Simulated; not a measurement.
# C2SeNH7, r2SCAN: a self-consistent calculation at fixed positions

Program: an electronic-structure code (development build), plane waves with its own PAW datasets. The system is an isolated atom, molecule or cluster in a periodic box.

## Input

Lengths are in Å, energies in eV and positions fractional. Keys for the starting density, mixing and convergence are left out.

```yaml
crystal:
  lattice:
    - [12.63185, 0.0, 0.0]
    - [0.0, 11.638939, 0.0]
    - [0.0, 0.0, 13.191459]
  atoms:
    - { symbol: C, position: [0.491279626, 0.509494694, 0.415560085] }
    - { symbol: Se, position: [0.409629268, 0.599695331, 0.49148064] }
    - { symbol: "N", position: [0.381906767, 0.497252979, 0.60337876] }
    - { symbol: C, position: [0.586099762, 0.44442027, 0.482634821] }
    - { symbol: H, position: [0.456679649, 0.437328344, 0.375491431] }
    - { symbol: H, position: [0.532786663, 0.566547286, 0.353192309] }
    - { symbol: H, position: [0.368839205, 0.421385265, 0.564151186] }
    - { symbol: H, position: [0.448518627, 0.499342544, 0.646807691] }
    - { symbol: H, position: [0.631160795, 0.520462478, 0.510403938] }
    - { symbol: H, position: [0.544366697, 0.407248065, 0.534517105] }
    - { symbol: H, position: [0.629704666, 0.400304669, 0.423573816] }
kpoints:
  mp_grid: { grid: [1, 1, 1], shift: [0.0, 0.0, 0.0] }
magnetization:
  spin_polarized: false
scf:
  occupations: { method: methfessel_paxton, width: 0.1117 }
  lower_state_search: "off"
hamiltonian:
  pseudopotentials: { kind: paw }
  xc: r2scan
basis:
  ecutwfc: 500
```

## Result

- Free energy: -6477.2562 eV per cell, -588.8415 eV per atom (its zero depends on the PAW datasets)
- Energy extrapolated to zero smearing: -6477.2562 eV per cell
- Valence electrons: 36
- k-points at the start of the run: 1
- Spin: not polarised

Electrons near each atom are the smooth valence density's integral over a sphere (radii in Å: C 1.06, Se 1.40, N 1.02, H 0.66). The spheres may overlap, only waves up to 11 Å⁻¹ are summed, and the values aren't ionic charges.

| Atom | Electrons |
|---|---|
| C 1 | 4.43 |
| Se 2 | 15.53 |
| N 3 | 5.24 |
| C 4 | 4.60 |
| H 5 | 0.89 |
| H 6 | 0.78 |
| H 7 | 0.93 |
| H 8 | 0.96 |
| H 9 | 0.85 |
| H 10 | 1.05 |
| H 11 | 0.88 |

Long-wave Fourier components of the smooth valence density, as its integral over the cell times exp(-iG·r), in electrons:

| h k l | d, Å | Re | Im |
|---|---|---|---|
| 0 0 1 | 13.191 | -32.3 | -0.68 |
| 1 0 0 | 12.632 | -29.6 | -9.41 |
| 0 1 0 | 11.639 | -31.1 | 6.64 |
| 1 0 1 | 9.123 | 28.9 | 9.64 |
| 1 0 -1 | 9.123 | 24.1 | 7.08 |
| 0 1 1 | 8.727 | 28.2 | -6.17 |
| 0 1 -1 | 8.727 | 27.1 | -6.89 |
| 1 1 0 | 8.559 | 31.0 | 2.28 |
| 1 -1 0 | 8.559 | 20.1 | 13.4 |
| 1 1 1 | 7.180 | -30.8 | -2.90 |
| 1 1 -1 | 7.180 | -25.3 | 0.11 |
| 1 -1 1 | 7.180 | -19.2 | -12.7 |
| 1 -1 -1 | 7.180 | -15.5 | -11.8 |
| 0 0 2 | 6.596 | 23.4 | 1.46 |

This state isn't known to be the ground state.
